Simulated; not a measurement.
# Ba2BiSbO6, PBE: a self-consistent calculation at fixed positions

Program: an electronic-structure code (development build), plane waves with its own PAW datasets. The cell is a slab in vacuum. It was generated, and needn't be a real material.

## Input

Lengths are in Å, energies in eV and positions fractional. Keys for the starting density, mixing and convergence are left out.

```yaml
crystal:
  lattice:
    - [5.98555, 0.0, 0.0]
    - [-2.990191, -5.180861, 0.0]
    - [0.0, 0.0, 21.93148586]
  atoms:
    - { symbol: Ba, position: [0.703058, 0.292876, 0.41982959] }
    - { symbol: Ba, position: [0.063299, 0.984682, 0.52907558] }
    - { symbol: Bi, position: [0.697752, 0.296286, 0.59026622] }
    - { symbol: Sb, position: [0.351309, 0.625263, 0.47813363] }
    - { symbol: O, position: [0.085959, 0.508, 0.54431181] }
    - { symbol: O, position: [0.642695, 0.749654, 0.40973379] }
    - { symbol: O, position: [0.157133, 0.297346, 0.43083543] }
    - { symbol: O, position: [0.580201, 0.521489, 0.52944384] }
    - { symbol: O, position: [0.56739, 0.951922, 0.51981821] }
    - { symbol: O, position: [0.175237, 0.758707, 0.42639754] }
kpoints:
  mp_grid: { grid: [4, 4, 1], shift: [0.0, 0.0, 0.0] }
magnetization:
  spin_polarized: false
scf:
  occupations: { method: fermi_dirac }
hamiltonian:
  pseudopotentials: { kind: paw }
  xc: pbe
basis:
  ecutwfc: 420
```

## Result

- Free energy: -34184.5345 eV per cell, -3418.4534 eV per atom (its zero depends on the PAW datasets)
- Energy extrapolated to zero smearing: -34184.4403 eV per cell
- Valence electrons: 86
- k-points at the start of the run: 10
- Spin: not polarised

Electrons near each atom are the smooth valence density's integral over a sphere (radii in Å: Ba 1.40, Bi 1.40, Sb 1.40, O 0.95). The spheres may overlap, only waves up to 11 Å⁻¹ are summed, and the values aren't ionic charges.

| Atom | Electrons |
|---|---|
| Ba 1 | 7.32 |
| Ba 2 | 7.36 |
| Bi 3 | 12.69 |
| Sb 4 | 13.81 |
| O 5 | 5.64 |
| O 6 | 5.45 |
| O 7 | 5.59 |
| O 8 | 5.61 |
| O 9 | 5.66 |
| O 10 | 5.59 |

Long-wave Fourier components of the smooth valence density, as its integral over the cell times exp(-iG·r), in electrons:

| h k l | d, Å | Re | Im |
|---|---|---|---|
| 0 0 1 | 21.931 | -78.6 | -2.12 |
| 0 0 2 | 10.966 | 59.2 | 3.66 |
| 0 0 3 | 7.311 | -33.9 | -4.01 |
| 0 0 4 | 5.483 | 10.3 | 2.77 |
| 1 0 0 | 5.184 | -9.62 | 1.72 |
| 1 -1 0 | 5.182 | -11.6 | 7.86 |
| 0 1 0 | 5.181 | -14.0 | 0.38 |
| 1 0 1 | 5.045 | 3.28 | 0.43 |
| 1 0 -1 | 5.045 | 14.5 | 0.18 |
| 1 -1 1 | 5.043 | 15.6 | -12.3 |
| 1 -1 -1 | 5.043 | 4.18 | -4.67 |
| 0 1 1 | 5.042 | 19.7 | -1.83 |
| 0 1 -1 | 5.042 | 6.03 | -1.76 |
| 1 0 2 | 4.687 | 2.82 | -5.70 |

This state isn't known to be the ground state.
